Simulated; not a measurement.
# PtH2, PBE: a self-consistent calculation at fixed positions

Program: an electronic-structure code (development build), plane waves with its own PAW datasets. The system is an isolated atom, molecule or cluster in a periodic box.

## Input

Lengths are in Å, energies in eV and positions fractional. Keys for the starting density, mixing and convergence are left out.

```yaml
crystal:
  lattice:
    - [15.194762, 0.0, 0.0]
    - [0.0, 15.194762, 0.0]
    - [0.0, 0.0, 15.194762]
  atoms:
    - { symbol: Pt, position: [0.5, 0.5, 0.5] }
    - { symbol: H, position: [0.5, 0.5, 0.611831091] }
    - { symbol: H, position: [0.5, 0.5, 0.388168909] }
kpoints:
  mp_grid: { grid: [1, 1, 1], shift: [0.0, 0.0, 0.0] }
magnetization:
  spin_polarized: false
scf:
  occupations: { method: gaussian, width: 0.1001 }
  lower_state_search: "off"
hamiltonian:
  pseudopotentials: { kind: paw }
  xc: pbe
basis:
  ecutwfc: 420
```

## Result

- Free energy: -12548.9624 eV per cell, -4182.9875 eV per atom (its zero depends on the PAW datasets)
- Energy extrapolated to zero smearing: -12548.9103 eV per cell
- Valence electrons: 20
- k-points at the start of the run: 1
- Spin: not polarised

Electrons near each atom are the smooth valence density's integral over a sphere (radii in Å: Pt 1.40, H 0.66). The spheres may overlap, only waves up to 11 Å⁻¹ are summed, and the values aren't ionic charges.

| Atom | Electrons |
|---|---|
| Pt 1 | 16.71 |
| H 2 | 0.63 |
| H 3 | 0.63 |

Long-wave Fourier components of the smooth valence density, as its integral over the cell times exp(-iG·r), in electrons:

| h k l | d, Å | Re | Im |
|---|---|---|---|
| 0 0 1 | 15.195 | -19.0 | 0.00 |
| 0 1 0 | 15.195 | -19.6 | 0.00 |
| 1 0 0 | 15.195 | -19.6 | 0.00 |
| 0 1 1 | 10.744 | 18.6 | 0.00 |
| 0 1 -1 | 10.744 | 18.6 | 0.00 |
| 1 0 1 | 10.744 | 18.6 | 0.00 |
| 1 0 -1 | 10.744 | 18.6 | 0.00 |
| 1 1 0 | 10.744 | 19.2 | 0.00 |
| 1 -1 0 | 10.744 | 19.2 | 0.00 |
| 1 1 1 | 8.773 | -18.3 | 0.00 |
| 1 1 -1 | 8.773 | -18.3 | 0.00 |
| 1 -1 1 | 8.773 | -18.3 | 0.00 |
| 1 -1 -1 | 8.773 | -18.3 | 0.00 |
| 0 0 2 | 7.597 | 16.6 | 0.00 |

This state isn't known to be the ground state.
